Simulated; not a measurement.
# SbCdAgTb2P2, r2SCAN +U: a self-consistent calculation at fixed positions

Program: an electronic-structure code (development build), plane waves with its own PAW datasets. The cell is a stack of two films. It was generated, and needn't be a real material.

## Input

Lengths are in Å, energies in eV and positions fractional. Keys for the starting density, mixing and convergence are left out.

```yaml
crystal:
  lattice:
    - [4.230963, -0.035857, 0.040213]
    - [2.146535, -3.724003, 0.02081]
    - [0.096755, -0.001956, 10.642614]
  atoms:
    - { symbol: Sb, position: [0.5761, 0.959997, 0.336499] }
    - { symbol: Cd, position: [0.876154, 0.368352, 0.13122] }
    - { symbol: Ag, position: [0.558238, 0.00076, 0.049845] }
    - { symbol: Tb, position: [0.405651, 0.459379, 0.499278], spin: 6.0 }
    - { symbol: Tb, position: [0.679662, 0.856971, 0.768378], spin: 6.0 }
    - { symbol: P, position: [0.038338, 0.13876, 0.625282] }
    - { symbol: P, position: [0.416343, 0.453283, 0.935098] }
kpoints:
  mp_grid: { grid: [5, 5, 2], shift: [0.0, 0.0, 0.5] }
magnetization:
  spin_polarized: true
scf:
  occupations: { method: cold, width: 0.0375 }
hamiltonian:
  pseudopotentials: { kind: paw }
  xc: r2scan
  hubbard:
    projectors: all-electron-ortho-atomic
    sites: [{ species: Tb, l: f, u_eff: 4.38 }]
basis:
  ecutwfc: 500
```

## Result

- Free energy: -43806.3088 eV per cell, -6258.0441 eV per atom (its zero depends on the PAW datasets)
- Energy extrapolated to zero smearing: -43806.3087 eV per cell
- Valence electrons: 102
- k-points at the start of the run: 25
- Spin: collinear
- Total spin moment of the cell: about 12.1 μB

Electrons near each atom are the smooth valence density's integral over a sphere (radii in Å: Sb 1.40, Cd 1.40, Ag 1.40, Tb 1.40, P 1.39). The spheres may overlap, only waves up to 11 Å⁻¹ are summed, and the values aren't ionic charges. The spin moments are the program's own, from other spheres that don't overlap.

| Atom | Electrons | Spin moment, μB |
|---|---|---|
| Sb 1 | 13.28 | -0.04 |
| Cd 2 | 18.78 | 0.00 |
| Ag 3 | 18.51 | -0.01 |
| Tb 4 | 16.87 | 6.01 |
| Tb 5 | 16.63 | 6.05 |
| P 6 | 4.70 | -0.09 |
| P 7 | 4.83 | -0.03 |

Long-wave Fourier components of the smooth valence density, as its integral over the cell times exp(-iG·r), in electrons:

| h k l | d, Å | Re | Im |
|---|---|---|---|
| 0 0 1 | 10.641 | 8.12 | -9.06 |
| 0 0 2 | 5.321 | 9.17 | -13.1 |
| 0 1 0 | 3.706 | 8.79 | -4.56 |
| 1 1 0 | 3.701 | -24.0 | 4.86 |
| 1 0 0 | 3.647 | -27.9 | 23.0 |
| 0 0 3 | 3.547 | -7.83 | -29.3 |
| 1 1 1 | 3.513 | -25.4 | -11.3 |
| 0 1 1 | 3.500 | -2.66 | -0.68 |
| 0 1 -1 | 3.499 | 25.6 | -6.54 |
| 1 1 -1 | 3.478 | -6.80 | -13.4 |
| 1 0 1 | 3.467 | 8.20 | 16.5 |
| 1 0 -1 | 3.433 | 3.33 | 17.6 |
| 1 1 2 | 3.062 | -2.14 | 7.26 |
| 0 1 2 | 3.041 | -27.4 | -3.95 |

This state isn't known to be the ground state. An open f shell has many self-consistent states, and a run often ends in a higher one.
